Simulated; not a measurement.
# Mn4Au8, r2SCAN: a self-consistent calculation at fixed positions

Program: an electronic-structure code (development build), plane waves with its own PAW datasets. The cell is strained, with displaced atoms. It was generated, and needn't be a real material.

## Input

Lengths are in Å, energies in eV and positions fractional. Keys for the starting density, mixing and convergence are left out.

```yaml
crystal:
  lattice:
    - [1.806556, 1.676391, 4.208705]
    - [6.973255, 0.11815, 0.05277]
    - [1.798221, 5.135721, -4.247146]
  atoms:
    - { symbol: Mn, position: [0.999899, 9.7e-05, 0.004318] }
    - { symbol: Mn, position: [0.992363, 0.504382, 0.004646] }
    - { symbol: Mn, position: [0.493217, 0.247837, 0.50599] }
    - { symbol: Mn, position: [0.505529, 0.747, 0.509152] }
    - { symbol: Au, position: [0.011198, 0.166464, 0.325974] }
    - { symbol: Au, position: [0.031208, 0.660549, 0.320131] }
    - { symbol: Au, position: [0.532172, 0.408379, 0.823221] }
    - { symbol: Au, position: [0.524203, 0.910715, 0.821423] }
    - { symbol: Au, position: [0.474335, 0.088498, 0.164532] }
    - { symbol: Au, position: [0.473092, 0.589395, 0.181444] }
    - { symbol: Au, position: [0.961083, 0.339131, 0.677095] }
    - { symbol: Au, position: [0.993946, 0.829225, 0.671414] }
kpoints:
  mp_grid: { grid: [4, 3, 3], shift: [0.0, 0.0, 0.5] }
magnetization:
  spin_polarized: false
scf:
  occupations: { method: fermi_dirac, width: 0.1164 }
  lower_state_search: "off"
hamiltonian:
  pseudopotentials: { kind: paw }
  xc: r2scan
basis:
  ecutwfc: 500
```

## Result

- Free energy: -120914.3248 eV per cell, -10076.1937 eV per atom (its zero depends on the PAW datasets)
- Energy extrapolated to zero smearing: -120913.8367 eV per cell
- Valence electrons: 212
- k-points at the start of the run: 19
- Spin: not polarised

Electrons near each atom are the smooth valence density's integral over a sphere (radii in Å: Mn 1.40, Au 1.40). The spheres may overlap, only waves up to 11 Å⁻¹ are summed, and the values aren't ionic charges.

| Atom | Electrons |
|---|---|
| Mn 1 | 14.31 |
| Mn 2 | 14.30 |
| Mn 3 | 14.28 |
| Mn 4 | 14.31 |
| Au 5 | 17.93 |
| Au 6 | 18.03 |
| Au 7 | 18.05 |
| Au 8 | 17.96 |
| Au 9 | 17.93 |
| Au 10 | 18.01 |
| Au 11 | 18.03 |
| Au 12 | 17.94 |

Long-wave Fourier components of the smooth valence density, as its integral over the cell times exp(-iG·r), in electrons:

| h k l | d, Å | Re | Im |
|---|---|---|---|
| 0 0 1 | 6.308 | 0.10 | 0.76 |
| 0 1 0 | 5.985 | -1.30 | 0.44 |
| 0 1 1 | 5.470 | 1.49 | -0.14 |
| 1 1 0 | 4.607 | 2.59 | -1.04 |
| 1 0 0 | 4.275 | 0.11 | 1.07 |
| 1 0 -1 | 4.211 | 12.8 | 3.15 |
| 1 1 -1 | 3.823 | -3.81 | 0.18 |
| 0 1 -1 | 3.709 | 1.14 | -0.99 |
| 1 1 1 | 3.626 | 0.11 | 0.35 |
| 0 1 2 | 3.349 | 4.36 | -2.16 |
| 1 2 0 | 3.238 | -15.0 | 0.06 |
| 0 2 1 | 3.202 | -15.2 | -2.89 |
| 1 -1 -1 | 3.159 | -3.93 | 0.26 |
| 0 0 2 | 3.154 | -15.2 | -4.52 |

This state isn't known to be the ground state.
